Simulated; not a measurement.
# Cu4Cl4O2, PBE +U: a self-consistent calculation at fixed positions

Program: an electronic-structure code (development build), plane waves with its own PAW datasets. The cell matches entry 1548340 of the Crystallography Open Database, at 1.016 times its volume per atom.

## Input

Lengths are in Å, energies in eV and positions fractional. Keys for the starting density, mixing and convergence are left out.

```yaml
crystal:
  lattice:
    - [0.0, 4.82513932, 4.87032992]
    - [3.74378212, 0.0, 4.87032992]
    - [3.74378212, 4.82513932, 0.0]
  atoms:
    - { symbol: Cu, position: [0.5, 0.5, 0.5], spin: 1.0 }
    - { symbol: Cu, position: [0.5, 0.5, 0.0], spin: 1.0 }
    - { symbol: Cu, position: [0.0, 0.5, 0.5], spin: -1.0 }
    - { symbol: Cu, position: [0.5, 0.0, 0.5], spin: -1.0 }
    - { symbol: Cl, position: [0.32412, 0.32412, 0.92588], spin: 0.0 }
    - { symbol: Cl, position: [0.92588, 0.92588, 0.32412], spin: 0.0 }
    - { symbol: Cl, position: [0.67588, 0.67588, 0.07412], spin: 0.0 }
    - { symbol: Cl, position: [0.07412, 0.07412, 0.67588], spin: 0.0 }
    - { symbol: O, position: [0.625, 0.625, 0.625], spin: 0.0 }
    - { symbol: O, position: [0.375, 0.375, 0.375], spin: 0.0 }
kpoints:
  mp_grid: { grid: [4, 4, 4], shift: [0.5, 0.0, 0.5] }
magnetization:
  spin_polarized: true
scf:
  occupations: { method: fermi_dirac }
hamiltonian:
  pseudopotentials: { kind: paw }
  xc: pbe
  hubbard:
    projectors: all-electron-ortho-atomic
    sites: [{ species: Cu, l: d, u_eff: 5.73 }]
basis:
  ecutwfc: 420
```

## Result

- Free energy: -31950.1154 eV per cell, -3195.0115 eV per atom (its zero depends on the PAW datasets)
- Energy extrapolated to zero smearing: -31950.1131 eV per cell
- Valence electrons: 116
- k-points at the start of the run: 20
- Spin: collinear
- Total spin moment of the cell: about 0.0 μB

Electrons near each atom are the smooth valence density's integral over a sphere (radii in Å: Cu 1.40, Cl 1.28, O 0.95). The spheres may overlap, only waves up to 11 Å⁻¹ are summed, and the values aren't ionic charges. The spin moments are the program's own, from other spheres that don't overlap.

| Atom | Electrons | Spin moment, μB |
|---|---|---|
| Cu 1 | 18.73 | 0.54 |
| Cu 2 | 18.73 | 0.54 |
| Cu 3 | 18.73 | -0.54 |
| Cu 4 | 18.73 | -0.54 |
| Cl 5 | 6.23 | 0.15 |
| Cl 6 | 6.23 | -0.15 |
| Cl 7 | 6.23 | 0.15 |
| Cl 8 | 6.23 | -0.15 |
| O 9 | 5.66 | 0.00 |
| O 10 | 5.66 | 0.00 |

Long-wave Fourier components of the smooth valence density, as the integral over the cell of the density times exp(-iG·r), in electrons:

| h k l | d, Å | Re | Im |
|---|---|---|---|
| 0 0 1 | 5.056 | -36.7 | 0.00 |
| 0 1 0 | 5.056 | -36.7 | 0.00 |
| 1 0 0 | 5.056 | -36.7 | 0.00 |
| 1 1 1 | 5.056 | 36.7 | 0.00 |
| 0 1 -1 | 3.428 | -3.73 | 0.00 |
| 2 1 1 | 3.428 | 3.73 | 0.00 |
| 1 0 -1 | 2.968 | -2.25 | 0.00 |
| 1 2 1 | 2.968 | 2.25 | 0.00 |
| 1 1 2 | 2.958 | -22.5 | 0.00 |
| 1 -1 0 | 2.958 | 22.5 | 0.00 |
| 1 1 -1 | 2.846 | 14.7 | 0.00 |
| 1 2 0 | 2.846 | -14.7 | 0.00 |
| 2 1 0 | 2.846 | -14.7 | 0.00 |
| 2 2 1 | 2.846 | -14.7 | 0.00 |

This state isn't known to be the ground state.
